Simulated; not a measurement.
# F3RbCa, PBE: a self-consistent calculation at fixed positions

Program: an electronic-structure code (development build), plane waves with its own PAW datasets. The cell matches entry 1530112 of the Crystallography Open Database, at 1.036 times its volume per atom.

## Input

Lengths are in Å, energies in eV and positions fractional. Keys for the starting density, mixing and convergence are left out.

```yaml
crystal:
  lattice:
    - [4.498438, 0.0, 0.0]
    - [0.0, 4.498438, 0.0]
    - [0.0, 0.0, 4.498438]
  atoms:
    - { symbol: F, position: [0.0, 0.5, 0.5] }
    - { symbol: F, position: [0.5, 0.0, 0.5] }
    - { symbol: F, position: [0.5, 0.5, 0.0] }
    - { symbol: Rb, position: [0.0, 0.0, 0.0] }
    - { symbol: Ca, position: [0.5, 0.5, 0.5] }
kpoints:
  mp_grid: { grid: [4, 4, 4], shift: [0.5, 0.5, 0.5] }
magnetization:
  spin_polarized: false
scf:
  occupations: { method: gaussian, width: 0.0182 }
  lower_state_search: "off"
hamiltonian:
  pseudopotentials: { kind: paw }
  xc: pbe
basis:
  ecutwfc: 420
```

## Result

- Free energy: -7518.2356 eV per cell, -1503.6471 eV per atom (its zero depends on the PAW datasets)
- Energy extrapolated to zero smearing: -7518.2356 eV per cell
- Valence electrons: 40
- k-points at the start of the run: 4
- Spin: not polarised

Electrons near each atom are the smooth valence density's integral over a sphere (radii in Å: F 0.96, Rb 1.40, Ca 1.40). The spheres may overlap, only waves up to 11 Å⁻¹ are summed, and the values aren't ionic charges.

| Atom | Electrons |
|---|---|
| F 1 | 6.71 |
| F 2 | 6.71 |
| F 3 | 6.71 |
| Rb 4 | 7.44 |
| Ca 5 | 8.65 |

Long-wave Fourier components of the smooth valence density, as the integral over the cell of the density times exp(-iG·r), in electrons:

| h k l | d, Å | Re | Im |
|---|---|---|---|
| 0 0 1 | 4.498 | -7.67 | 0.00 |
| 0 1 0 | 4.498 | -7.67 | 0.00 |
| 1 0 0 | 4.498 | -7.67 | 0.00 |
| 0 1 1 | 3.181 | 4.67 | 0.00 |
| 0 1 -1 | 3.181 | 4.67 | 0.00 |
| 1 0 1 | 3.181 | 4.67 | 0.00 |
| 1 0 -1 | 3.181 | 4.67 | 0.00 |
| 1 1 0 | 3.181 | 4.67 | 0.00 |
| 1 -1 0 | 3.181 | 4.67 | 0.00 |
| 1 1 1 | 2.597 | 13.6 | 0.00 |
| 1 1 -1 | 2.597 | 13.6 | 0.00 |
| 1 -1 1 | 2.597 | 13.6 | 0.00 |
| 1 -1 -1 | 2.597 | 13.6 | 0.00 |
| 0 0 2 | 2.249 | 20.3 | 0.00 |

This state isn't known to be the ground state.
